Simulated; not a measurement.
# F12Ba2Pb2, r2SCAN: a self-consistent calculation at fixed positions

Program: an electronic-structure code (development build), plane waves with its own PAW datasets. The cell is a slab in vacuum. It was generated, and needn't be a real material.

## Input

Lengths are in Å, energies in eV and positions fractional. Keys for the starting density, mixing and convergence are left out.

```yaml
crystal:
  lattice:
    - [4.952781, 0.0, 0.0]
    - [-0.589955, 4.909403, 0.0]
    - [0.0, 0.0, 17.882268]
  atoms:
    - { symbol: F, position: [0.776397, 0.187562, 0.17855] }
    - { symbol: F, position: [0.64243, 0.044121, 0.450905] }
    - { symbol: F, position: [0.182147, 0.764437, 0.178183] }
    - { symbol: F, position: [0.054214, 0.632046, 0.450417] }
    - { symbol: F, position: [0.240164, 0.234155, 0.06477] }
    - { symbol: F, position: [0.104471, 0.109378, 0.34045] }
    - { symbol: F, position: [0.117821, 0.712998, 0.032897] }
    - { symbol: F, position: [0.99026, 0.574292, 0.300722] }
    - { symbol: F, position: [0.651334, 0.651724, 0.142928] }
    - { symbol: F, position: [0.515524, 0.51669, 0.41235] }
    - { symbol: F, position: [0.716105, 0.123918, 0.030519] }
    - { symbol: F, position: [0.584267, 0.991013, 0.30093] }
    - { symbol: Ba, position: [0.382704, 0.379411, 0.238485] }
    - { symbol: Ba, position: [0.246266, 0.244927, 0.512876] }
    - { symbol: Pb, position: [0.946313, 0.945917, 0.104571] }
    - { symbol: Pb, position: [0.812211, 0.805859, 0.374281] }
kpoints:
  mp_grid: { grid: [4, 4, 1], shift: [0.5, 0.5, 0.0] }
magnetization:
  spin_polarized: false
scf:
  occupations: { method: fermi_dirac }
  lower_state_search: "off"
hamiltonian:
  pseudopotentials: { kind: paw }
  xc: r2scan
basis:
  ecutwfc: 500
```

## Result

- Free energy: -45491.5575 eV per cell, -2843.2223 eV per atom (its zero depends on the PAW datasets)
- Energy extrapolated to zero smearing: -45491.4800 eV per cell
- Valence electrons: 132
- k-points at the start of the run: 8
- Spin: not polarised

Electrons near each atom are the smooth valence density's integral over a sphere (radii in Å: F 0.96, Ba 1.40, Pb 1.40). The spheres may overlap, only waves up to 11 Å⁻¹ are summed, and the values aren't ionic charges.

| Atom | Electrons |
|---|---|
| F 1 | 6.76 |
| F 2 | 6.75 |
| F 3 | 6.76 |
| F 4 | 6.75 |
| F 5 | 6.63 |
| F 6 | 6.73 |
| F 7 | 6.67 |
| F 8 | 6.74 |
| F 9 | 6.75 |
| F 10 | 6.76 |
| F 11 | 6.65 |
| F 12 | 6.74 |
| Ba 13 | 7.39 |
| Ba 14 | 7.29 |
| Pb 15 | 12.45 |
| Pb 16 | 12.41 |

Long-wave Fourier components of the smooth valence density, as the integral over the cell of the density times exp(-iG·r), in electrons:

| h k l | d, Å | Re | Im |
|---|---|---|---|
| 0 0 1 | 17.882 | -4.04 | -77.5 |
| 0 0 2 | 8.941 | 10.8 | -1.15 |
| 0 0 3 | 5.961 | -0.41 | -34.0 |
| 1 0 0 | 4.917 | 14.6 | 7.24 |
| 0 1 0 | 4.909 | 13.1 | 6.74 |
| 1 0 1 | 4.741 | 16.7 | -8.92 |
| 1 0 -1 | 4.741 | -0.94 | 6.71 |
| 0 1 1 | 4.734 | 16.5 | -7.90 |
| 0 1 -1 | 4.734 | -0.50 | 5.27 |
| 0 0 4 | 4.471 | -7.53 | -5.08 |
| 1 0 2 | 4.309 | -2.30 | -8.48 |
| 1 0 -2 | 4.309 | 10.9 | 1.27 |
| 0 1 2 | 4.303 | -1.50 | -8.26 |
| 0 1 -2 | 4.303 | 10.9 | 1.66 |

This state isn't known to be the ground state.
